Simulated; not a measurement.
# Gd3, r2SCAN: a self-consistent calculation at fixed positions

Program: an electronic-structure code (development build), plane waves with its own PAW datasets. The system is an isolated atom, molecule or cluster in a periodic box.

## Input

Lengths are in Å, energies in eV and positions fractional. Keys for the starting density, mixing and convergence are left out.

```yaml
crystal:
  lattice:
    - [13.340568, 0.0, 0.0]
    - [0.0, 13.340568, 0.0]
    - [0.0, 0.0, 13.340568]
  atoms:
    - { symbol: Gd, position: [0.5, 0.5, 0.5] }
    - { symbol: Gd, position: [0.316577496, 0.312054582, 0.5] }
    - { symbol: Gd, position: [0.599760734, 0.406027291, 0.722009852] }
kpoints:
  mp_grid: { grid: [1, 1, 1], shift: [0.0, 0.0, 0.0] }
magnetization:
  spin_polarized: false
scf:
  occupations: { method: fermi_dirac }
hamiltonian:
  pseudopotentials: { kind: paw }
  xc: r2scan
basis:
  ecutwfc: 500
```

## Result

- Free energy: -28007.9546 eV per cell, -9335.9849 eV per atom (its zero depends on the PAW datasets)
- Energy extrapolated to zero smearing: -28007.8666 eV per cell
- Valence electrons: 54
- k-points at the start of the run: 1
- Spin: not polarised

Electrons near each atom are the smooth valence density's integral over a sphere (radii in Å: Gd 1.40). The spheres may overlap, only waves up to 11 Å⁻¹ are summed, and the values aren't ionic charges.

| Atom | Electrons |
|---|---|
| Gd 1 | 15.79 |
| Gd 2 | 15.76 |
| Gd 3 | 15.77 |

Long-wave Fourier components of the smooth valence density, as its integral over the cell times exp(-iG·r), in electrons:

| h k l | d, Å | Re | Im |
|---|---|---|---|
| 0 0 1 | 13.341 | -37.7 | 17.1 |
| 0 1 0 | 13.341 | -38.3 | -25.7 |
| 1 0 0 | 13.341 | -38.4 | -5.69 |
| 0 1 1 | 9.433 | 34.7 | 3.44 |
| 0 1 -1 | 9.433 | 16.4 | 30.7 |
| 1 0 1 | 9.433 | 16.3 | 0.09 |
| 1 0 -1 | 9.433 | 35.5 | 26.9 |
| 1 1 0 | 9.433 | 21.9 | 11.6 |
| 1 -1 0 | 9.433 | 39.2 | -16.2 |
| 1 1 1 | 7.702 | -7.37 | 4.13 |
| 1 1 -1 | 7.702 | -8.47 | -27.5 |
| 1 -1 1 | 7.702 | -18.4 | 8.81 |
| 1 -1 -1 | 7.702 | -48.3 | -2.39 |
| 0 0 2 | 6.670 | 16.6 | -5.61 |

This state isn't known to be the ground state.
